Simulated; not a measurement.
# Zr4Tl6, a composed functional: a self-consistent calculation at fixed positions

Program: an electronic-structure code (development build), plane waves with its own PAW datasets. The cell is a known structure type with other elements put in, at an estimated volume. It was generated, and needn't be a real material.

## Input

Lengths are in Å, energies in eV and positions fractional. Keys for the starting density, mixing and convergence are left out.

```yaml
crystal:
  lattice:
    - [-5.298799, 0.0, 3.084233]
    - [5.298799, 0.0, 3.084233]
    - [0.0, 7.717597, 3.084233]
  atoms:
    - { symbol: Zr, position: [0.767, 0.125, 0.108] }
    - { symbol: Zr, position: [0.233, 0.875, 0.892] }
    - { symbol: Zr, position: [0.875, 0.017, 0.608] }
    - { symbol: Zr, position: [0.625, 0.483, 0.392] }
    - { symbol: Tl, position: [0.52, 0.52, 0.0] }
    - { symbol: Tl, position: [0.27, 0.77, 0.5] }
    - { symbol: Tl, position: [0.193, 0.567, 0.24] }
    - { symbol: Tl, position: [0.807, 0.433, 0.76] }
    - { symbol: Tl, position: [0.317, 0.443, 0.74] }
    - { symbol: Tl, position: [0.183, 0.057, 0.26] }
kpoints:
  mp_grid: { grid: [4, 4, 3], shift: [0.5, 0.5, 0.5] }
magnetization:
  spin_polarized: false
scf:
  occupations: { method: fermi_dirac }
  lower_state_search: "off"
hamiltonian:
  pseudopotentials: { kind: paw }
  xc: { exchange: r2scan, correlation: pbe }
basis:
  ecutwfc: 500
```

## Result

- Free energy: -85514.7628 eV per cell, -8551.4763 eV per atom (its zero depends on the PAW datasets)
- Energy extrapolated to zero smearing: -85514.6587 eV per cell
- Valence electrons: 126
- k-points at the start of the run: 16
- Spin: not polarised

Electrons near each atom are the smooth valence density's integral over a sphere (radii in Å: Zr 1.40, Tl 1.40). The spheres may overlap, only waves up to 11 Å⁻¹ are summed, and the values aren't ionic charges.

| Atom | Electrons |
|---|---|
| Zr 1 | 9.72 |
| Zr 2 | 9.72 |
| Zr 3 | 9.72 |
| Zr 4 | 9.72 |
| Tl 5 | 11.53 |
| Tl 6 | 11.53 |
| Tl 7 | 11.55 |
| Tl 8 | 11.55 |
| Tl 9 | 11.55 |
| Tl 10 | 11.55 |

Long-wave Fourier components of the smooth valence density, as its integral over the cell times exp(-iG·r), in electrons:

| h k l | d, Å | Re | Im |
|---|---|---|---|
| 0 1 0 | 5.039 | -14.6 | 2.29 |
| 1 0 0 | 5.039 | -2.29 | -14.6 |
| 0 1 1 | 5.039 | -2.29 | -14.6 |
| 1 0 1 | 5.039 | -14.6 | 2.29 |
| 1 -1 1 | 4.368 | 1.00 | 0.00 |
| 1 -1 -1 | 4.368 | 1.00 | 0.00 |
| 0 0 2 | 3.859 | -10.8 | 0.00 |
| 0 1 2 | 3.702 | 1.04 | 2.97 |
| 0 1 -1 | 3.702 | -2.97 | 1.04 |
| 1 0 2 | 3.702 | -2.97 | 1.04 |
| 1 0 -1 | 3.702 | 1.04 | 2.97 |
| 1 -1 2 | 3.119 | 20.8 | 0.00 |
| 1 -1 -2 | 3.119 | -20.8 | 0.00 |
| 1 -2 0 | 3.007 | -6.25 | 9.87 |

This state isn't known to be the ground state.
